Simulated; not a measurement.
# Mn3ZnAs, PBEsol: a self-consistent calculation at fixed positions

Program: an electronic-structure code (development build), plane waves with its own PAW datasets. The cell is a known structure type with other elements put in, at an estimated volume. It was generated, and needn't be a real material.

## Input

Lengths are in Å, energies in eV and positions fractional. Keys for the starting density, mixing and convergence are left out.

```yaml
crystal:
  lattice:
    - [4.148381, 0.0, 0.0]
    - [0.0, 4.148381, 0.0]
    - [0.0, 0.0, 4.148381]
  atoms:
    - { symbol: Mn, position: [0.0, 0.5, 0.5] }
    - { symbol: Mn, position: [0.5, 0.0, 0.5] }
    - { symbol: Mn, position: [0.5, 0.5, 0.0] }
    - { symbol: Zn, position: [0.0, 0.0, 0.0] }
    - { symbol: As, position: [0.5, 0.5, 0.5] }
kpoints:
  mp_grid: { grid: [4, 4, 4], shift: [0.5, 0.5, 0.5] }
magnetization:
  spin_polarized: false
scf:
  occupations: { method: fermi_dirac }
  lower_state_search: "off"
hamiltonian:
  pseudopotentials: { kind: paw }
  xc: pbesol
basis:
  ecutwfc: 420
```

## Result

- Free energy: -19694.7899 eV per cell, -3938.9580 eV per atom (its zero depends on the PAW datasets)
- Energy extrapolated to zero smearing: -19694.6449 eV per cell
- Valence electrons: 72
- k-points at the start of the run: 4
- Spin: not polarised

Electrons near each atom are the smooth valence density's integral over a sphere (radii in Å: Mn 1.40, Zn 1.40, As 1.40). The spheres may overlap, only waves up to 11 Å⁻¹ are summed, and the values aren't ionic charges.

| Atom | Electrons |
|---|---|
| Mn 1 | 15.08 |
| Mn 2 | 15.08 |
| Mn 3 | 15.08 |
| Zn 4 | 11.05 |
| As 5 | 16.29 |

Long-wave Fourier components of the smooth valence density, as its integral over the cell times exp(-iG·r), in electrons:

| h k l | d, Å | Re | Im |
|---|---|---|---|
| 0 0 1 | 4.148 | -14.4 | 0.00 |
| 0 1 0 | 4.148 | -14.4 | 0.00 |
| 1 0 0 | 4.148 | -14.4 | 0.00 |
| 0 1 1 | 2.933 | 8.01 | 0.00 |
| 0 1 -1 | 2.933 | 8.01 | 0.00 |
| 1 0 1 | 2.933 | 8.01 | 0.00 |
| 1 0 -1 | 2.933 | 8.01 | 0.00 |
| 1 1 0 | 2.933 | 8.01 | 0.00 |
| 1 -1 0 | 2.933 | 8.01 | 0.00 |
| 1 1 1 | 2.395 | 25.2 | 0.00 |
| 1 1 -1 | 2.395 | 25.2 | 0.00 |
| 1 -1 1 | 2.395 | 25.2 | 0.00 |
| 1 -1 -1 | 2.395 | 25.2 | 0.00 |
| 0 0 2 | 2.074 | 37.3 | 0.00 |

This state isn't known to be the ground state.
